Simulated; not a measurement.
# N, PBE: a self-consistent calculation at fixed positions

Program: an electronic-structure code (development build), plane waves with its own PAW datasets. The system is an isolated atom, molecule or cluster in a periodic box.

## Input

Lengths are in Å, energies in eV and positions fractional. Keys for the starting density, mixing and convergence are left out.

```yaml
crystal:
  lattice:
    - [6.82448, 0.0, 0.0]
    - [0.0, 7.990289, 0.0]
    - [0.0, 0.0, 7.666246]
  atoms:
    - { symbol: "N", position: [0.097986, 0.803952, 0.498971] }
kpoints:
  mp_grid: { grid: [1, 1, 1], shift: [0.0, 0.0, 0.0] }
magnetization:
  spin_polarized: false
scf:
  occupations: { method: fermi_dirac }
  lower_state_search: "off"
hamiltonian:
  pseudopotentials: { kind: paw }
  xc: pbe
basis:
  ecutwfc: 420
```

## Result

- Free energy: -376.0217 eV per cell, -376.0217 eV per atom (its zero depends on the PAW datasets)
- Energy extrapolated to zero smearing: -375.8137 eV per cell
- Valence electrons: 5
- k-points at the start of the run: 1
- Spin: not polarised

Electrons near each atom are the smooth valence density's integral over a sphere (radii in Å: N 1.02). The spheres may overlap, only waves up to 11 Å⁻¹ are summed, and the values aren't ionic charges.

| Atom | Electrons |
|---|---|
| N 1 | 3.99 |

Long-wave Fourier components of the smooth valence density, as its integral over the cell times exp(-iG·r), in electrons:

| h k l | d, Å | Re | Im |
|---|---|---|---|
| 0 1 0 | 7.990 | 1.55 | 4.38 |
| 0 0 1 | 7.666 | -4.62 | -0.03 |
| 1 0 0 | 6.824 | 3.69 | -2.61 |
| 0 1 1 | 5.532 | -1.40 | -4.07 |
| 0 1 -1 | 5.532 | -1.46 | -4.05 |
| 1 1 0 | 5.189 | 3.44 | 2.44 |
| 1 -1 0 | 5.189 | -1.15 | -4.06 |
| 1 0 1 | 5.097 | -3.44 | 2.40 |
| 1 0 -1 | 5.097 | -3.41 | 2.44 |
| 1 1 1 | 4.297 | -3.18 | -2.29 |
| 1 1 -1 | 4.297 | -3.21 | -2.25 |
| 1 -1 1 | 4.297 | 1.05 | 3.78 |
| 1 -1 -1 | 4.297 | 1.10 | 3.76 |
| 0 2 0 | 3.995 | -2.94 | 2.37 |

This state isn't known to be the ground state.
